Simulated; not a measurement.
# Ni2Os2As2, a composed functional: a self-consistent calculation at fixed positions

Program: an electronic-structure code (development build), plane waves with its own PAW datasets. The cell is a known structure type with other elements put in, at an estimated volume. It was generated, and needn't be a real material.

## Input

Lengths are in Å, energies in eV and positions fractional. Keys for the starting density, mixing and convergence are left out.

```yaml
crystal:
  lattice:
    - [3.521425, 0.0, 0.0]
    - [0.0, 3.521425, 0.0]
    - [0.0, 0.0, 6.108082]
  atoms:
    - { symbol: Ni, position: [0.75, 0.25, 0.0] }
    - { symbol: Ni, position: [0.25, 0.75, 0.0] }
    - { symbol: Os, position: [0.25, 0.25, 0.3604] }
    - { symbol: Os, position: [0.75, 0.75, 0.6396] }
    - { symbol: As, position: [0.25, 0.25, 0.7508] }
    - { symbol: As, position: [0.75, 0.75, 0.2492] }
kpoints:
  mp_grid: { grid: [5, 5, 3], shift: [0.0, 0.0, 0.0] }
magnetization:
  spin_polarized: false
scf:
  occupations: { method: gaussian, width: 0.0711 }
  lower_state_search: "off"
hamiltonian:
  pseudopotentials: { kind: paw }
  xc: { exchange: r2scan, correlation: pbesol }
basis:
  ecutwfc: 500
```

## Result

- Free energy: -44259.0114 eV per cell, -7376.5019 eV per atom (its zero depends on the PAW datasets)
- Energy extrapolated to zero smearing: -44258.9994 eV per cell
- Valence electrons: 98
- k-points at the start of the run: 12
- Spin: not polarised

Electrons near each atom are the smooth valence density's integral over a sphere (radii in Å: Ni 1.38, Os 1.40, As 1.40). The spheres may overlap, only waves up to 11 Å⁻¹ are summed, and the values aren't ionic charges.

| Atom | Electrons |
|---|---|
| Ni 1 | 18.42 |
| Ni 2 | 18.42 |
| Os 3 | 15.01 |
| Os 4 | 15.01 |
| As 5 | 15.00 |
| As 6 | 15.00 |

Long-wave Fourier components of the smooth valence density, as its integral over the cell times exp(-iG·r), in electrons:

| h k l | d, Å | Re | Im |
|---|---|---|---|
| 0 0 1 | 6.108 | 15.8 | 0.00 |
| 0 0 2 | 3.054 | 3.91 | 0.00 |
| 0 1 1 | 3.051 | 6.00 | 0.00 |
| 0 1 -1 | 3.051 | -6.00 | 0.00 |
| 1 0 1 | 3.051 | 6.00 | 0.00 |
| 1 0 -1 | 3.051 | -6.00 | 0.00 |
| 1 1 0 | 2.490 | -7.44 | 0.00 |
| 1 -1 0 | 2.490 | 7.44 | 0.00 |
| 0 1 2 | 2.307 | 13.1 | 0.00 |
| 0 1 -2 | 2.307 | -13.1 | 0.00 |
| 1 0 2 | 2.307 | 13.1 | 0.00 |
| 1 0 -2 | 2.307 | -13.1 | 0.00 |
| 1 1 1 | 2.306 | 31.8 | 0.00 |
| 1 1 -1 | 2.306 | 31.8 | 0.00 |

This state isn't known to be the ground state.
